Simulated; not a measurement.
# Ba2HfTeO6, r2SCAN: a self-consistent calculation at fixed positions

Program: an electronic-structure code (development build), plane waves with its own PAW datasets. The cell is a known structure type with other elements put in, at an estimated volume. It was generated, and needn't be a real material.

## Input

Lengths are in Å, energies in eV and positions fractional. Keys for the starting density, mixing and convergence are left out.

```yaml
crystal:
  lattice:
    - [0.0, 4.215713, 4.215713]
    - [4.215713, 0.0, 4.215713]
    - [4.215713, 4.215713, 0.0]
  atoms:
    - { symbol: Ba, position: [0.25, 0.25, 0.25] }
    - { symbol: Ba, position: [0.75, 0.75, 0.75] }
    - { symbol: Hf, position: [0.0, 0.0, 0.0] }
    - { symbol: Te, position: [0.5, 0.5, 0.5] }
    - { symbol: O, position: [0.73535, 0.26465, 0.26465] }
    - { symbol: O, position: [0.26465, 0.73535, 0.26465] }
    - { symbol: O, position: [0.26465, 0.73535, 0.73535] }
    - { symbol: O, position: [0.73535, 0.26465, 0.73535] }
    - { symbol: O, position: [0.26465, 0.26465, 0.73535] }
    - { symbol: O, position: [0.73535, 0.73535, 0.26465] }
kpoints:
  mp_grid: { grid: [4, 4, 4], shift: [0.0, 0.0, 0.0] }
magnetization:
  spin_polarized: false
scf:
  occupations: { method: tetrahedron }
  lower_state_search: "off"
hamiltonian:
  pseudopotentials: { kind: paw }
  xc: r2scan
basis:
  ecutwfc: 500
```

## Result

- Free energy: -38076.9034 eV per cell, -3807.6903 eV per atom (its zero depends on the PAW datasets)
- Valence electrons: 98
- k-points at the start of the run: 8
- Spin: not polarised

Electrons near each atom are the smooth valence density's integral over a sphere (radii in Å: Ba 1.40, Hf 1.40, Te 1.40, O 0.95). The spheres may overlap, only waves up to 11 Å⁻¹ are summed, and the values aren't ionic charges.

| Atom | Electrons |
|---|---|
| Ba 1 | 7.35 |
| Ba 2 | 7.35 |
| Hf 3 | 23.87 |
| Te 4 | 15.01 |
| O 5 | 5.77 |
| O 6 | 5.77 |
| O 7 | 5.77 |
| O 8 | 5.77 |
| O 9 | 5.77 |
| O 10 | 5.77 |

Long-wave Fourier components of the smooth valence density, as its integral over the cell times exp(-iG·r), in electrons:

| h k l | d, Å | Re | Im |
|---|---|---|---|
| 0 0 1 | 4.868 | 6.15 | 0.00 |
| 0 1 0 | 4.868 | 6.15 | 0.00 |
| 1 0 0 | 4.868 | 6.15 | 0.00 |
| 1 1 1 | 4.868 | 6.15 | 0.00 |
| 0 1 1 | 4.216 | 31.9 | 0.00 |
| 1 0 1 | 4.216 | 31.9 | 0.00 |
| 1 1 0 | 4.216 | 31.9 | 0.00 |
| 0 1 -1 | 2.981 | 24.3 | 0.00 |
| 1 0 -1 | 2.981 | 24.3 | 0.00 |
| 1 1 2 | 2.981 | 24.3 | 0.00 |
| 1 2 1 | 2.981 | 24.3 | 0.00 |
| 1 -1 0 | 2.981 | 24.3 | 0.00 |
| 2 1 1 | 2.981 | 24.3 | 0.00 |
| 0 1 2 | 2.542 | 8.12 | 0.00 |

This state isn't known to be the ground state.
